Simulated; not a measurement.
# PrO3Co, PBE: a self-consistent calculation at fixed positions

Program: an electronic-structure code (development build), plane waves with its own PAW datasets. The cell matches entry 4124853 of the Crystallography Open Database, at 1.024 times its volume per atom.

## Input

Lengths are in Å, energies in eV and positions fractional. Keys for the starting density, mixing and convergence are left out.

```yaml
crystal:
  lattice:
    - [3.810258, 0.0, 0.0]
    - [0.0, 3.810258, 0.0]
    - [0.0, 0.0, 3.810258]
  atoms:
    - { symbol: Pr, position: [0.0, 0.0, 0.0] }
    - { symbol: O, position: [0.5, 0.5, 0.0] }
    - { symbol: O, position: [0.0, 0.5, 0.5] }
    - { symbol: O, position: [0.5, 0.0, 0.5] }
    - { symbol: Co, position: [0.5, 0.5, 0.5] }
kpoints:
  mp_grid: { grid: [5, 5, 5], shift: [0.5, 0.5, 0.5] }
magnetization:
  spin_polarized: false
scf:
  occupations: { method: fermi_dirac }
  lower_state_search: "off"
hamiltonian:
  pseudopotentials: { kind: paw }
  xc: pbe
basis:
  ecutwfc: 420
```

## Result

- Free energy: -13765.5884 eV per cell, -2753.1177 eV per atom (its zero depends on the PAW datasets)
- Energy extrapolated to zero smearing: -13765.3447 eV per cell
- Valence electrons: 48
- k-points at the start of the run: 10
- Spin: not polarised

Electrons near each atom are the smooth valence density's integral over a sphere (radii in Å: Pr 1.40, O 0.95, Co 1.39). The spheres may overlap, only waves up to 11 Å⁻¹ are summed, and the values aren't ionic charges.

| Atom | Electrons |
|---|---|
| Pr 1 | 10.28 |
| O 2 | 5.68 |
| O 3 | 5.68 |
| O 4 | 5.68 |
| Co 5 | 17.96 |

Long-wave Fourier components of the smooth valence density, as the integral over the cell of the density times exp(-iG·r), in electrons:

| h k l | d, Å | Re | Im |
|---|---|---|---|
| 0 0 1 | 3.810 | -11.5 | 0.00 |
| 0 1 0 | 3.810 | -11.5 | 0.00 |
| 1 0 0 | 3.810 | -11.5 | 0.00 |
| 0 1 1 | 2.694 | 12.3 | 0.00 |
| 0 1 -1 | 2.694 | 12.3 | 0.00 |
| 1 0 1 | 2.694 | 12.3 | 0.00 |
| 1 0 -1 | 2.694 | 12.3 | 0.00 |
| 1 1 0 | 2.694 | 12.3 | 0.00 |
| 1 -1 0 | 2.694 | 12.3 | 0.00 |
| 1 1 1 | 2.200 | 3.03 | 0.00 |
| 1 1 -1 | 2.200 | 3.03 | 0.00 |
| 1 -1 1 | 2.200 | 3.03 | 0.00 |
| 1 -1 -1 | 2.200 | 3.03 | 0.00 |
| 0 0 2 | 1.905 | 19.6 | 0.00 |

This state isn't known to be the ground state. Spin polarisation was switched off, and a magnetic state may lie much lower.
